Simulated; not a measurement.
# Zr2Mo4, r2SCAN0: a self-consistent calculation at fixed positions

Program: an electronic-structure code (development build), plane waves with its own PAW datasets. The cell is strained, with displaced atoms. It was generated, and needn't be a real material.

## Input

Lengths are in Å, energies in eV and positions fractional. Keys for the starting density, mixing and convergence are left out.

```yaml
crystal:
  lattice:
    - [-0.013341, 3.6774, 3.629323]
    - [3.622103, 0.012299, 3.603683]
    - [3.662363, 3.69202, -0.027961]
  atoms:
    - { symbol: Zr, position: [0.016213, 0.94811, 0.0068] }
    - { symbol: Zr, position: [0.235937, 0.282699, 0.253775] }
    - { symbol: Mo, position: [0.607661, 0.618443, 0.642737] }
    - { symbol: Mo, position: [0.115044, 0.624828, 0.584145] }
    - { symbol: Mo, position: [0.622062, 0.693854, 0.112812] }
    - { symbol: Mo, position: [0.602582, 0.186187, 0.579559] }
kpoints:
  mp_grid: { grid: [3, 3, 3], shift: [0, 0, 0] }
magnetization:
  spin_polarized: false
scf:
  occupations: { method: gaussian, width: 0.0873 }
hamiltonian:
  pseudopotentials: { kind: paw }
  xc: r2scan0
basis:
  ecutwfc: 500
```

## Result

The hybrid ran on the mesh above. Its free energy and density were then corrected to a 4×4×4 mesh, by adding the change that an r2SCAN run showed between the two meshes.

- Free energy: -28251.5709 eV per cell, -4708.5951 eV per atom (its zero depends on the PAW datasets)
- Valence electrons: 80
- k-points at the start of the run: 14
- Spin: not polarised

Electrons near each atom are the smooth valence density's integral over a sphere (radii in Å: Zr 1.40, Mo 1.40). The spheres may overlap, only waves up to 11 Å⁻¹ are summed, and the values aren't ionic charges.

| Atom | Electrons |
|---|---|
| Zr 1 | 10.27 |
| Zr 2 | 10.27 |
| Mo 3 | 13.25 |
| Mo 4 | 13.27 |
| Mo 5 | 13.20 |
| Mo 6 | 13.26 |

Long-wave Fourier components of the smooth valence density, as the integral over the cell of the density times exp(-iG·r), in electrons:

| h k l | d, Å | Re | Im |
|---|---|---|---|
| 0 0 1 | 4.250 | -8.48 | 2.83 |
| 1 0 0 | 4.227 | -6.96 | 3.87 |
| 1 1 1 | 4.206 | -4.56 | -4.00 |
| 0 1 0 | 4.187 | -8.19 | 8.89 |
| 1 0 1 | 3.679 | -0.04 | -1.21 |
| 0 1 1 | 3.648 | 5.80 | 3.37 |
| 1 1 0 | 3.630 | -0.83 | 3.04 |
| 1 1 2 | 2.600 | 8.44 | 7.62 |
| 1 0 -1 | 2.592 | 9.57 | 2.37 |
| 0 1 -1 | 2.585 | 11.2 | 7.38 |
| 2 1 1 | 2.583 | 9.70 | -4.06 |
| 1 -1 0 | 2.581 | 9.24 | -1.05 |
| 1 2 1 | 2.555 | 6.86 | -0.03 |
| 1 0 2 | 2.222 | 9.92 | 10.7 |

This state isn't known to be the ground state.
